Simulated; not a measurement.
# SnCs2I6, Hartree-Fock: a self-consistent calculation at fixed positions

Program: an electronic-structure code (development build), plane waves with its own PAW datasets. The cell is a known structure type with other elements put in, at an estimated volume. It was generated, and needn't be a real material.

## Input

Lengths are in Å, energies in eV and positions fractional. Keys for the starting density, mixing and convergence are left out.

```yaml
crystal:
  lattice:
    - [0.0, 5.760104, 5.760104]
    - [5.760104, 0.0, 5.760104]
    - [5.760104, 5.760104, 0.0]
  atoms:
    - { symbol: Sn, position: [0.0, 0.0, 0.0] }
    - { symbol: Cs, position: [0.25, 0.25, 0.25] }
    - { symbol: Cs, position: [0.75, 0.75, 0.75] }
    - { symbol: I, position: [0.765, 0.235, 0.235] }
    - { symbol: I, position: [0.235, 0.765, 0.235] }
    - { symbol: I, position: [0.235, 0.765, 0.765] }
    - { symbol: I, position: [0.765, 0.235, 0.765] }
    - { symbol: I, position: [0.235, 0.235, 0.765] }
    - { symbol: I, position: [0.765, 0.765, 0.235] }
kpoints:
  mp_grid: { grid: [2, 2, 2], shift: [0, 0, 0] }
magnetization:
  spin_polarized: false
scf:
  occupations: { method: fermi_dirac }
hamiltonian:
  pseudopotentials: { kind: paw }
  xc: hf
basis:
  ecutwfc: 420
```

## Result

The hybrid ran on the mesh above. Its free energy and density were then corrected to a 3×3×3 mesh, by adding the change that a PBE run showed between the two meshes.

- Free energy: -61887.6985 eV per cell, -6876.4109 eV per atom (its zero depends on the PAW datasets)
- Valence electrons: 134
- k-points at the start of the run: 3
- Spin: not polarised

Electrons near each atom are the smooth valence density's integral over a sphere (radii in Å: Sn 1.40, Cs 1.40, I 1.40). The spheres may overlap, only waves up to 11 Å⁻¹ are summed, and the values aren't ionic charges.

| Atom | Electrons |
|---|---|
| Sn 1 | 12.19 |
| Cs 2 | 6.67 |
| Cs 3 | 6.67 |
| I 4 | 15.18 |
| I 5 | 15.18 |
| I 6 | 15.18 |
| I 7 | 15.18 |
| I 8 | 15.18 |
| I 9 | 15.18 |

Long-wave Fourier components of the smooth valence density, as its integral over the cell times exp(-iG·r), in electrons:

| h k l | d, Å | Re | Im |
|---|---|---|---|
| 0 0 1 | 6.651 | 20.5 | 0.00 |
| 0 1 0 | 6.651 | 20.5 | 0.00 |
| 1 0 0 | 6.651 | 20.5 | 0.00 |
| 1 1 1 | 6.651 | 20.5 | 0.00 |
| 0 1 1 | 5.760 | 28.3 | 0.00 |
| 1 0 1 | 5.760 | 28.3 | 0.00 |
| 1 1 0 | 5.760 | 28.3 | 0.00 |
| 0 1 -1 | 4.073 | -5.11 | 0.00 |
| 1 0 -1 | 4.073 | -5.11 | 0.00 |
| 1 1 2 | 4.073 | -5.11 | 0.00 |
| 1 -1 0 | 4.073 | -5.11 | 0.00 |
| 1 2 1 | 4.073 | -5.11 | 0.00 |
| 2 1 1 | 4.073 | -5.11 | 0.00 |
| 0 1 2 | 3.474 | 6.91 | 0.00 |

This state isn't known to be the ground state.
